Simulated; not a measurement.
# Sn2Li2Mg2Pd2, PBE: a self-consistent calculation at fixed positions

Program: an electronic-structure code (development build), plane waves with its own PAW datasets. The cell is strained, with displaced atoms. It was generated, and needn't be a real material.

## Input

Lengths are in Å, energies in eV and positions fractional. Keys for the starting density, mixing and convergence are left out.

```yaml
crystal:
  lattice:
    - [-3.174656, -0.043359, 3.243581]
    - [3.160734, -0.038531, 3.229658]
    - [0.004829, 6.37253, -0.08189]
  atoms:
    - { symbol: Sn, position: [0.056847, 0.001128, 0.991575] }
    - { symbol: Sn, position: [0.526737, 0.52545, 0.462965] }
    - { symbol: Li, position: [0.957615, 0.455258, 0.771753] }
    - { symbol: Li, position: [0.481002, 0.983193, 0.236447] }
    - { symbol: Mg, position: [0.991657, 0.013234, 0.5247] }
    - { symbol: Mg, position: [0.464248, 0.49742, 0.011127] }
    - { symbol: Pd, position: [0.956361, 0.531758, 0.195668] }
    - { symbol: Pd, position: [0.549194, 0.047184, 0.759109] }
kpoints:
  mp_grid: { grid: [4, 4, 3], shift: [0.5, 0.5, 0.5] }
magnetization:
  spin_polarized: false
scf:
  occupations: { method: fermi_dirac }
  lower_state_search: "off"
hamiltonian:
  pseudopotentials: { kind: paw }
  xc: pbe
basis:
  ecutwfc: 420
```

## Result

- Free energy: -30254.2869 eV per cell, -3781.7859 eV per atom (its zero depends on the PAW datasets)
- Energy extrapolated to zero smearing: -30254.2454 eV per cell
- Valence electrons: 90
- k-points at the start of the run: 24
- Spin: not polarised

Electrons near each atom are the smooth valence density's integral over a sphere (radii in Å: Sn 1.40, Li 1.40, Mg 1.40, Pd 1.40). The spheres may overlap, only waves up to 11 Å⁻¹ are summed, and the values aren't ionic charges.

| Atom | Electrons |
|---|---|
| Sn 1 | 12.53 |
| Sn 2 | 12.36 |
| Li 3 | 3.07 |
| Li 4 | 3.07 |
| Mg 5 | 9.03 |
| Mg 6 | 9.28 |
| Pd 7 | 17.52 |
| Pd 8 | 17.43 |

Long-wave Fourier components of the smooth valence density, as the integral over the cell of the density times exp(-iG·r), in electrons:

| h k l | d, Å | Re | Im |
|---|---|---|---|
| 0 0 1 | 6.371 | 7.38 | -0.48 |
| 1 0 0 | 4.537 | -0.28 | 5.50 |
| 0 1 0 | 4.517 | -0.18 | -0.99 |
| 1 0 -1 | 3.729 | 7.91 | 11.0 |
| 0 1 -1 | 3.715 | -8.11 | -26.1 |
| 1 0 1 | 3.663 | 5.50 | -21.9 |
| 0 1 1 | 3.656 | 7.27 | 25.0 |
| 1 1 0 | 3.236 | 4.78 | 0.26 |
| 0 0 2 | 3.186 | 4.97 | -4.65 |
| 1 -1 0 | 3.168 | 4.03 | -5.93 |
| 1 1 -1 | 2.915 | 2.29 | 0.56 |
| 1 1 1 | 2.856 | -11.6 | 2.29 |
| 1 -1 -1 | 2.838 | 0.26 | -1.24 |
| 1 -1 1 | 2.835 | -9.53 | -6.42 |

This state isn't known to be the ground state.
